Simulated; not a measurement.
# NaO5, PBE: a self-consistent calculation at fixed positions

Program: an electronic-structure code (development build), plane waves with its own PAW datasets. The system is an isolated atom, molecule or cluster in a periodic box.

## Input

Lengths are in Å, energies in eV and positions fractional. Keys for the starting density, mixing and convergence are left out.

```yaml
crystal:
  lattice:
    - [12.791645, 0.0, 0.0]
    - [0.0, 12.791645, 0.0]
    - [0.0, 0.0, 12.791645]
  atoms:
    - { symbol: Na, position: [0.5, 0.5, 0.5] }
    - { symbol: O, position: [0.649396017, 0.5, 0.5] }
    - { symbol: O, position: [0.425301991, 0.629380746, 0.5] }
    - { symbol: O, position: [0.425301991, 0.370619254, 0.5] }
    - { symbol: O, position: [0.5, 0.5, 0.649396017] }
    - { symbol: O, position: [0.5, 0.5, 0.350603983] }
kpoints:
  mp_grid: { grid: [1, 1, 1], shift: [0.0, 0.0, 0.0] }
magnetization:
  spin_polarized: false
scf:
  occupations: { method: gaussian, width: 0.0116 }
  lower_state_search: "off"
hamiltonian:
  pseudopotentials: { kind: paw }
  xc: pbe
basis:
  ecutwfc: 420
```

## Result

- Free energy: -4293.5417 eV per cell, -715.5903 eV per atom (its zero depends on the PAW datasets)
- Energy extrapolated to zero smearing: -4293.5299 eV per cell
- Valence electrons: 39
- k-points at the start of the run: 1
- Spin: not polarised

Electrons near each atom are the smooth valence density's integral over a sphere (radii in Å: Na 1.40, O 0.95). The spheres may overlap, only waves up to 11 Å⁻¹ are summed, and the values aren't ionic charges.

| Atom | Electrons |
|---|---|
| Na 1 | 9.99 |
| O 2 | 5.11 |
| O 3 | 5.11 |
| O 4 | 5.11 |
| O 5 | 5.09 |
| O 6 | 5.09 |

Long-wave Fourier components of the smooth valence density, as its integral over the cell times exp(-iG·r), in electrons:

| h k l | d, Å | Re | Im |
|---|---|---|---|
| 0 0 1 | 12.792 | -33.4 | 0.00 |
| 0 1 0 | 12.792 | -34.5 | 0.00 |
| 1 0 0 | 12.792 | -34.5 | -0.58 |
| 0 1 1 | 9.045 | 29.0 | 0.00 |
| 0 1 -1 | 9.045 | 29.0 | 0.00 |
| 1 0 1 | 9.045 | 29.0 | 0.57 |
| 1 0 -1 | 9.045 | 29.0 | 0.57 |
| 1 1 0 | 9.045 | 30.5 | -1.07 |
| 1 -1 0 | 9.045 | 30.5 | -1.07 |
| 1 1 1 | 7.385 | -25.3 | 1.05 |
| 1 1 -1 | 7.385 | -25.3 | 1.05 |
| 1 -1 1 | 7.385 | -25.3 | 1.05 |
| 1 -1 -1 | 7.385 | -25.3 | 1.05 |
| 0 0 2 | 6.396 | 21.5 | 0.00 |

This state isn't known to be the ground state.
